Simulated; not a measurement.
# K2AuSbO6, r2SCAN: a self-consistent calculation at fixed positions

Program: an electronic-structure code (development build), plane waves with its own PAW datasets. The cell is a known structure type with other elements put in, then strained and with its atoms displaced. It was generated, and needn't be a real material.

## Input

Lengths are in Å, energies in eV and positions fractional. Keys for the starting density, mixing and convergence are left out.

```yaml
crystal:
  lattice:
    - [-4.260816, 4.319535, -0.171251]
    - [4.186985, -0.245082, 4.130355]
    - [4.082702, 4.141422, -0.1408]
  atoms:
    - { symbol: K, position: [0.249652, 0.50485, 0.2522] }
    - { symbol: K, position: [0.748345, 0.489969, 0.75646] }
    - { symbol: Au, position: [0.998634, 0.001241, 0.999732] }
    - { symbol: Sb, position: [0.502677, 0.998031, 0.494761] }
    - { symbol: O, position: [0.728809, 0.994199, 0.271819] }
    - { symbol: O, position: [0.27011, 0.998167, 0.271695] }
    - { symbol: O, position: [0.278026, 0.016903, 0.726779] }
    - { symbol: O, position: [0.727496, 0.998848, 0.727174] }
    - { symbol: O, position: [0.269956, 0.54244, 0.730479] }
    - { symbol: O, position: [0.732744, 0.467892, 0.268974] }
kpoints:
  mp_grid: { grid: [4, 5, 4], shift: [0.0, 0.0, 0.5] }
magnetization:
  spin_polarized: false
scf:
  occupations: { method: fermi_dirac }
  lower_state_search: "off"
hamiltonian:
  pseudopotentials: { kind: paw }
  xc: r2scan
basis:
  ecutwfc: 500
```

## Result

- Free energy: -26151.3190 eV per cell, -2615.1319 eV per atom (its zero depends on the PAW datasets)
- Energy extrapolated to zero smearing: -26151.1484 eV per cell
- Valence electrons: 88
- k-points at the start of the run: 40
- Spin: not polarised

Electrons near each atom are the smooth valence density's integral over a sphere (radii in Å: K 1.40, Au 1.40, Sb 1.40, O 0.95). The spheres may overlap, only waves up to 11 Å⁻¹ are summed, and the values aren't ionic charges.

| Atom | Electrons |
|---|---|
| K 1 | 7.86 |
| K 2 | 7.86 |
| Au 3 | 17.47 |
| Sb 4 | 14.33 |
| O 5 | 5.67 |
| O 6 | 5.62 |
| O 7 | 5.59 |
| O 8 | 5.62 |
| O 9 | 5.67 |
| O 10 | 5.63 |

Long-wave Fourier components of the smooth valence density, as its integral over the cell times exp(-iG·r), in electrons:

| h k l | d, Å | Re | Im |
|---|---|---|---|
| 1 -1 0 | 5.015 | -0.51 | 0.57 |
| 0 0 1 | 4.854 | -0.45 | -0.38 |
| 1 0 0 | 4.748 | -0.72 | 0.36 |
| 0 1 1 | 4.640 | 0.70 | -0.59 |
| 1 0 1 | 4.219 | 23.1 | 0.23 |
| 1 -1 -1 | 4.169 | 22.8 | -0.59 |
| 0 1 0 | 4.106 | 22.7 | -0.12 |
| 1 -1 1 | 3.059 | 22.2 | -0.22 |
| 2 -1 0 | 3.030 | 22.0 | 0.01 |
| 1 -2 -1 | 2.933 | 21.1 | -1.38 |
| 1 0 -1 | 2.918 | 21.3 | 0.32 |
| 0 1 2 | 2.905 | 21.1 | 0.09 |
| 1 1 1 | 2.839 | 20.6 | -0.06 |
| 2 -1 1 | 2.622 | 4.36 | 0.42 |

This state isn't known to be the ground state.
